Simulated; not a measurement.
# O6W2, a composed functional: a self-consistent calculation at fixed positions

Program: an electronic-structure code (development build), plane waves with its own PAW datasets. The cell is strained, with displaced atoms. It was generated, and needn't be a real material.

## Input

Lengths are in Å, energies in eV and positions fractional. Keys for the starting density, mixing and convergence are left out.

```yaml
crystal:
  lattice:
    - [5.54996234, -0.08869255, -0.07393755]
    - [-0.08869255, 5.64324893, 0.02398071]
    - [-0.04981938, 0.01615829, 3.77849993]
  atoms:
    - { symbol: O, position: [0.22899406, 0.23398074, 0.49216785] }
    - { symbol: O, position: [0.75121278, 0.75028347, 0.52201385] }
    - { symbol: W, position: [0.24254823, 0.22446522, 0.97707729] }
    - { symbol: W, position: [0.74361975, 0.76877964, 0.05013242] }
    - { symbol: O, position: [0.9937431, 0.00477758, 0.98664741] }
    - { symbol: O, position: [0.47915039, 0.00246514, 0.96064105] }
    - { symbol: O, position: [0.49973684, 0.51626318, 0.97337779] }
    - { symbol: O, position: [0.04102609, 0.50602456, 0.04540029] }
kpoints:
  mp_grid: { grid: [2, 2, 3], shift: [0, 0, 0] }
magnetization:
  spin_polarized: false
scf:
  occupations: { method: cold, width: 0.0869 }
hamiltonian:
  pseudopotentials: { kind: paw }
  xc:
    exchange: pbe
    correlation: pbe
    exx: [{ coeff: 0.346, omega: 0.879 }, { coeff: 0.134 }]
basis:
  ecutwfc: 420
```

## Result

The hybrid ran on the mesh above. Its free energy and density were then corrected to a 3×3×5 mesh, by adding the change that a PBE run showed between the two meshes.

- Free energy: -24171.0762 eV per cell, -3021.3845 eV per atom (its zero depends on the PAW datasets)
- Valence electrons: 64
- k-points at the start of the run: 8
- Spin: not polarised

Electrons near each atom are the smooth valence density's integral over a sphere (radii in Å: O 0.95, W 1.40). The spheres may overlap, only waves up to 11 Å⁻¹ are summed, and the values aren't ionic charges.

| Atom | Electrons |
|---|---|
| O 1 | 5.86 |
| O 2 | 5.86 |
| W 3 | 13.35 |
| W 4 | 12.96 |
| O 5 | 5.88 |
| O 6 | 5.80 |
| O 7 | 5.67 |
| O 8 | 5.63 |

Long-wave Fourier components of the smooth valence density, as its integral over the cell times exp(-iG·r), in electrons:

| h k l | d, Å | Re | Im |
|---|---|---|---|
| 0 1 0 | 5.641 | 3.47 | 0.60 |
| 1 0 0 | 5.546 | 0.75 | -1.97 |
| 1 -1 0 | 4.019 | 28.2 | 1.81 |
| 1 1 0 | 3.894 | -27.2 | -1.90 |
| 0 0 1 | 3.777 | 26.4 | 0.09 |
| 1 0 -1 | 3.161 | -3.01 | 0.86 |
| 0 1 1 | 3.150 | 4.14 | 2.15 |
| 0 1 -1 | 3.127 | -0.85 | -1.72 |
| 1 0 1 | 3.085 | 1.61 | -4.37 |
| 0 2 0 | 2.821 | -3.92 | -3.02 |
| 1 -1 -1 | 2.787 | 3.39 | 0.67 |
| 2 0 0 | 2.773 | -4.81 | -2.86 |
| 1 1 -1 | 2.729 | -4.14 | -1.47 |
| 1 -1 1 | 2.719 | 4.72 | 1.61 |

This state isn't known to be the ground state.
